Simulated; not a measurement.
# F6BaPb2, PBE: a self-consistent calculation at fixed positions

Program: an electronic-structure code (development build), plane waves with its own PAW datasets. The cell is a crystal's, with a point defect. It was generated, and needn't be a real material.

## Input

Lengths are in Å, energies in eV and positions fractional. Keys for the starting density, mixing and convergence are left out.

```yaml
crystal:
  lattice:
    - [5.442564, -0.005522, 0.007473]
    - [-0.652733, 5.369396, 0.000505]
    - [-0.639157, -0.722613, 5.348856]
  atoms:
    - { symbol: F, position: [0.28272, 0.29477, 0.872561] }
    - { symbol: F, position: [0.850249, 0.323914, 0.273647] }
    - { symbol: F, position: [0.292054, 0.828831, 0.301237] }
    - { symbol: F, position: [0.725073, 0.764532, 0.139084] }
    - { symbol: F, position: [0.725103, 0.174007, 0.72566] }
    - { symbol: F, position: [0.127064, 0.698386, 0.702992] }
    - { symbol: Ba, position: [0.436613, 0.490726, 0.455905] }
    - { symbol: Pb, position: [0.03511, 0.989547, 0.997028] }
    - { symbol: Pb, position: [0.044165, 0.975011, 0.501268] }
kpoints:
  mp_grid: { grid: [4, 4, 4], shift: [0.5, 0.5, 0.5] }
magnetization:
  spin_polarized: false
scf:
  occupations: { method: fermi_dirac }
  lower_state_search: "off"
hamiltonian:
  pseudopotentials: { kind: paw }
  xc: pbe
basis:
  ecutwfc: 420
```

## Result

- Free energy: -34614.2152 eV per cell, -3846.0239 eV per atom (its zero depends on the PAW datasets)
- Energy extrapolated to zero smearing: -34614.2152 eV per cell
- Valence electrons: 80
- k-points at the start of the run: 32
- Spin: not polarised

Electrons near each atom are the smooth valence density's integral over a sphere (radii in Å: F 0.96, Ba 1.40, Pb 1.40). The spheres may overlap, only waves up to 11 Å⁻¹ are summed, and the values aren't ionic charges.

| Atom | Electrons |
|---|---|
| F 1 | 6.69 |
| F 2 | 6.66 |
| F 3 | 6.83 |
| F 4 | 6.68 |
| F 5 | 6.65 |
| F 6 | 6.79 |
| Ba 7 | 7.38 |
| Pb 8 | 12.12 |
| Pb 9 | 12.35 |

Long-wave Fourier components of the smooth valence density, as its integral over the cell times exp(-iG·r), in electrons:

| h k l | d, Å | Re | Im |
|---|---|---|---|
| 1 0 0 | 5.355 | 18.5 | -6.97 |
| 0 0 1 | 5.350 | -3.47 | -1.85 |
| 0 1 0 | 5.321 | 14.9 | 2.22 |
| 1 -1 0 | 4.063 | 11.2 | -3.95 |
| 1 0 -1 | 4.063 | -4.07 | 1.27 |
| 0 1 -1 | 4.053 | -4.67 | -3.37 |
| 1 0 1 | 3.557 | 7.47 | 5.53 |
| 0 1 1 | 3.543 | 11.4 | -1.56 |
| 1 1 0 | 3.539 | 24.6 | 1.35 |
| 1 -1 1 | 3.238 | 10.8 | 1.22 |
| 1 -1 -1 | 3.233 | 7.85 | 2.06 |
| 1 1 -1 | 3.225 | 4.92 | -0.82 |
| 1 1 1 | 2.738 | -29.3 | 0.67 |
| 2 0 0 | 2.677 | -7.07 | -3.20 |

This state isn't known to be the ground state.
